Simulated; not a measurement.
# Ca4Y4Ag4, PBEsol: a self-consistent calculation at fixed positions

Program: an electronic-structure code (development build), plane waves with its own PAW datasets. The cell is a known structure type with other elements put in, then strained and with its atoms displaced. It was generated, and needn't be a real material.

## Input

Lengths are in Å, energies in eV and positions fractional. Keys for the starting density, mixing and convergence are left out.

```yaml
crystal:
  lattice:
    - [7.809224, 0.002493, 0.001141]
    - [0.001484, 4.651366, 0.000651]
    - [0.001242, 0.00119, 8.50732]
  atoms:
    - { symbol: Ca, position: [0.02243, 0.243056, 0.700591] }
    - { symbol: Ca, position: [0.495261, 0.752653, 0.212792] }
    - { symbol: Ca, position: [0.519789, 0.288092, 0.809986] }
    - { symbol: Ca, position: [0.989271, 0.753268, 0.311975] }
    - { symbol: "Y", position: [0.266971, 0.261789, 0.372755] }
    - { symbol: "Y", position: [0.241546, 0.750319, 0.88871] }
    - { symbol: "Y", position: [0.771062, 0.247242, 0.110892] }
    - { symbol: "Y", position: [0.73757, 0.747991, 0.602211] }
    - { symbol: Ag, position: [0.142969, 0.255031, 0.076748] }
    - { symbol: Ag, position: [0.351875, 0.755462, 0.572388] }
    - { symbol: Ag, position: [0.634609, 0.245332, 0.435812] }
    - { symbol: Ag, position: [0.860856, 0.727754, 0.928291] }
kpoints:
  mp_grid: { grid: [3, 4, 2], shift: [0.5, 0.0, 0.5] }
magnetization:
  spin_polarized: false
scf:
  occupations: { method: fermi_dirac }
  lower_state_search: "off"
hamiltonian:
  pseudopotentials: { kind: paw }
  xc: pbesol
basis:
  ecutwfc: 420
```

## Result

- Free energy: -52443.7806 eV per cell, -4370.3150 eV per atom (its zero depends on the PAW datasets)
- Energy extrapolated to zero smearing: -52443.6197 eV per cell
- Valence electrons: 160
- k-points at the start of the run: 12
- Spin: not polarised

Electrons near each atom are the smooth valence density's integral over a sphere (radii in Å: Ca 1.40, Y 1.40, Ag 1.40). The spheres may overlap, only waves up to 11 Å⁻¹ are summed, and the values aren't ionic charges.

| Atom | Electrons |
|---|---|
| Ca 1 | 8.48 |
| Ca 2 | 8.51 |
| Ca 3 | 8.49 |
| Ca 4 | 8.51 |
| Y 5 | 8.99 |
| Y 6 | 8.95 |
| Y 7 | 8.95 |
| Y 8 | 8.96 |
| Ag 9 | 18.20 |
| Ag 10 | 18.15 |
| Ag 11 | 18.19 |
| Ag 12 | 18.16 |

Long-wave Fourier components of the smooth valence density, as its integral over the cell times exp(-iG·r), in electrons:

| h k l | d, Å | Re | Im |
|---|---|---|---|
| 0 0 1 | 8.507 | -1.02 | -0.96 |
| 1 0 0 | 7.809 | 0.04 | -1.09 |
| 1 0 1 | 5.754 | 29.7 | 0.20 |
| 1 0 -1 | 5.752 | 31.1 | -0.16 |
| 0 1 0 | 4.651 | -3.41 | 0.11 |
| 0 0 2 | 4.254 | 20.1 | 1.19 |
| 0 1 1 | 4.082 | -21.6 | -3.60 |
| 0 1 -1 | 4.081 | 14.8 | 0.18 |
| 1 1 0 | 3.997 | -0.48 | -0.38 |
| 1 -1 0 | 3.995 | 0.06 | -1.67 |
| 2 0 0 | 3.905 | -11.9 | -1.17 |
| 1 0 2 | 3.736 | -11.4 | 1.25 |
| 1 0 -2 | 3.735 | 10.8 | 4.48 |
| 1 1 1 | 3.618 | -19.3 | 1.13 |

This state isn't known to be the ground state.
